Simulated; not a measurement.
# Cd6Y3, a composed functional: a self-consistent calculation at fixed positions

Program: an electronic-structure code (development build), plane waves with its own PAW datasets. The cell is a slab in vacuum. It was generated, and needn't be a real material.

## Input

Lengths are in Å, energies in eV and positions fractional. Keys for the starting density, mixing and convergence are left out.

```yaml
crystal:
  lattice:
    - [4.799512, 0.0, 0.0]
    - [-0.044301, 3.603784, 0.0]
    - [0.0, 0.0, 28.35260022]
  atoms:
    - { symbol: Cd, position: [0.406688, 0.493197, 0.35410405] }
    - { symbol: Cd, position: [0.901301, 0.477518, 0.50276503] }
    - { symbol: Cd, position: [0.447677, 0.507526, 0.65098435] }
    - { symbol: Cd, position: [0.921343, 0.52727, 0.40680391] }
    - { symbol: Cd, position: [0.444661, 0.53228, 0.55285082] }
    - { symbol: Cd, position: [0.928169, 0.453965, 0.70020386] }
    - { symbol: "Y", position: [0.95053, 0.974677, 0.29979614] }
    - { symbol: "Y", position: [0.416446, 0.988423, 0.4568476] }
    - { symbol: "Y", position: [0.895406, 0.050223, 0.60152834] }
kpoints:
  mp_grid: { grid: [4, 5, 1], shift: [0.5, 0.5, 0.0] }
magnetization:
  spin_polarized: false
scf:
  occupations: { method: gaussian, width: 0.2446 }
  lower_state_search: "off"
hamiltonian:
  pseudopotentials: { kind: paw }
  xc: { exchange: r2scan, correlation: pbe }
efield:
  axis: 3
  dipole_correction: true
  amplitude: -0.19
basis:
  ecutwfc: 500
```

## Result

- Free energy: -61184.2797 eV per cell, -6798.2533 eV per atom (its zero depends on the PAW datasets)
- Energy extrapolated to zero smearing: -61184.1821 eV per cell
- Valence electrons: 153
- k-points at the start of the run: 10
- Spin: not polarised

Electrons near each atom are the smooth valence density's integral over a sphere (radii in Å: Cd 1.40, Y 1.40). The spheres may overlap, only waves up to 11 Å⁻¹ are summed, and the values aren't ionic charges.

| Atom | Electrons |
|---|---|
| Cd 1 | 18.78 |
| Cd 2 | 18.92 |
| Cd 3 | 18.83 |
| Cd 4 | 18.84 |
| Cd 5 | 18.91 |
| Cd 6 | 18.69 |
| Y 7 | 8.66 |
| Y 8 | 8.76 |
| Y 9 | 8.79 |

Long-wave Fourier components of the smooth valence density, as the integral over the cell of the density times exp(-iG·r), in electrons:

| h k l | d, Å | Re | Im |
|---|---|---|---|
| 0 0 1 | 28.353 | -108 | 8.40 |
| 0 0 2 | 14.176 | 19.0 | -4.25 |
| 0 0 3 | 9.451 | 30.0 | -6.77 |
| 0 0 4 | 7.088 | -15.4 | 7.64 |
| 0 0 5 | 5.670 | -16.6 | 6.71 |
| 1 0 0 | 4.799 | 4.40 | 7.75 |
| 1 0 1 | 4.732 | -4.15 | -7.24 |
| 1 0 -1 | 4.732 | 6.84 | -3.23 |
| 0 0 6 | 4.725 | 21.2 | -21.7 |
| 1 0 2 | 4.546 | -3.27 | 13.4 |
| 1 0 -2 | 4.546 | -8.59 | -7.66 |
| 1 0 3 | 4.279 | -0.01 | -27.1 |
| 1 0 -3 | 4.279 | -11.8 | 13.4 |
| 0 0 7 | 4.050 | -3.82 | 21.7 |

This state isn't known to be the ground state.
